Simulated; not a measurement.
# Bi2W2P8, r2SCAN: a self-consistent calculation at fixed positions

Program: an electronic-structure code (development build), plane waves with its own PAW datasets. The cell is a known structure type with other elements put in, at an estimated volume. It was generated, and needn't be a real material.

## Input

Lengths are in Å, energies in eV and positions fractional. Keys for the starting density, mixing and convergence are left out.

```yaml
crystal:
  lattice:
    - [0.0, 6.22879586, 0.0]
    - [6.22879586, 0.0, 0.0]
    - [3.11439793, 3.11439793, -6.89194835]
  atoms:
    - { symbol: Bi, position: [0.5, 0.5, 0.0] }
    - { symbol: Bi, position: [0.25, 0.75, 0.5] }
    - { symbol: W, position: [0.0, 0.0, 0.0] }
    - { symbol: W, position: [0.75, 0.25, 0.5] }
    - { symbol: P, position: [0.1843, 0.3343, 0.8588] }
    - { symbol: P, position: [0.0843, 0.2069, 0.3588] }
    - { symbol: P, position: [0.9569, 0.8069, 0.8588] }
    - { symbol: P, position: [0.5569, 0.4343, 0.3588] }
    - { symbol: P, position: [0.5657, 0.9157, 0.6412] }
    - { symbol: P, position: [0.6657, 0.0431, 0.1412] }
    - { symbol: P, position: [0.7931, 0.4431, 0.6412] }
    - { symbol: P, position: [0.1931, 0.8157, 0.1412] }
kpoints:
  mp_grid: { grid: [3, 3, 3], shift: [0.0, 0.0, 0.0] }
magnetization:
  spin_polarized: false
scf:
  occupations: { method: methfessel_paxton, width: 0.1269 }
  lower_state_search: "off"
hamiltonian:
  pseudopotentials: { kind: paw }
  xc: r2scan
basis:
  ecutwfc: 500
```

## Result

- Free energy: -51676.1275 eV per cell, -4306.3440 eV per atom (its zero depends on the PAW datasets)
- Energy extrapolated to zero smearing: -51676.1293 eV per cell
- Valence electrons: 98
- k-points at the start of the run: 6
- Spin: not polarised

Electrons near each atom are the smooth valence density's integral over a sphere (radii in Å: Bi 1.40, W 1.40, P 1.39). The spheres may overlap, only waves up to 11 Å⁻¹ are summed, and the values aren't ionic charges.

| Atom | Electrons |
|---|---|
| Bi 1 | 12.67 |
| Bi 2 | 12.67 |
| W 3 | 13.98 |
| W 4 | 13.98 |
| P 5 | 4.85 |
| P 6 | 4.85 |
| P 7 | 4.85 |
| P 8 | 4.85 |
| P 9 | 4.85 |
| P 10 | 4.85 |
| P 11 | 4.85 |
| P 12 | 4.85 |

Long-wave Fourier components of the smooth valence density, as its integral over the cell times exp(-iG·r), in electrons:

| h k l | d, Å | Re | Im |
|---|---|---|---|
| 0 1 0 | 5.676 | 1.31 | -1.31 |
| 0 1 1 | 5.676 | 1.31 | 1.31 |
| 1 0 0 | 5.676 | 1.31 | 1.31 |
| 1 0 1 | 5.676 | 1.31 | -1.31 |
| 1 1 0 | 3.711 | 36.5 | 0.00 |
| 1 1 2 | 3.711 | 36.5 | 0.00 |
| 1 -1 1 | 3.711 | 36.5 | 0.00 |
| 1 -1 -1 | 3.711 | 36.5 | 0.00 |
| 0 1 2 | 3.697 | 4.55 | -4.55 |
| 0 1 -1 | 3.697 | 4.55 | 4.55 |
| 1 0 2 | 3.697 | 4.55 | 4.55 |
| 1 0 -1 | 3.697 | 4.55 | -4.55 |
| 0 0 2 | 3.446 | 31.5 | 0.00 |
| 0 2 1 | 3.114 | 25.6 | 0.00 |

This state isn't known to be the ground state.
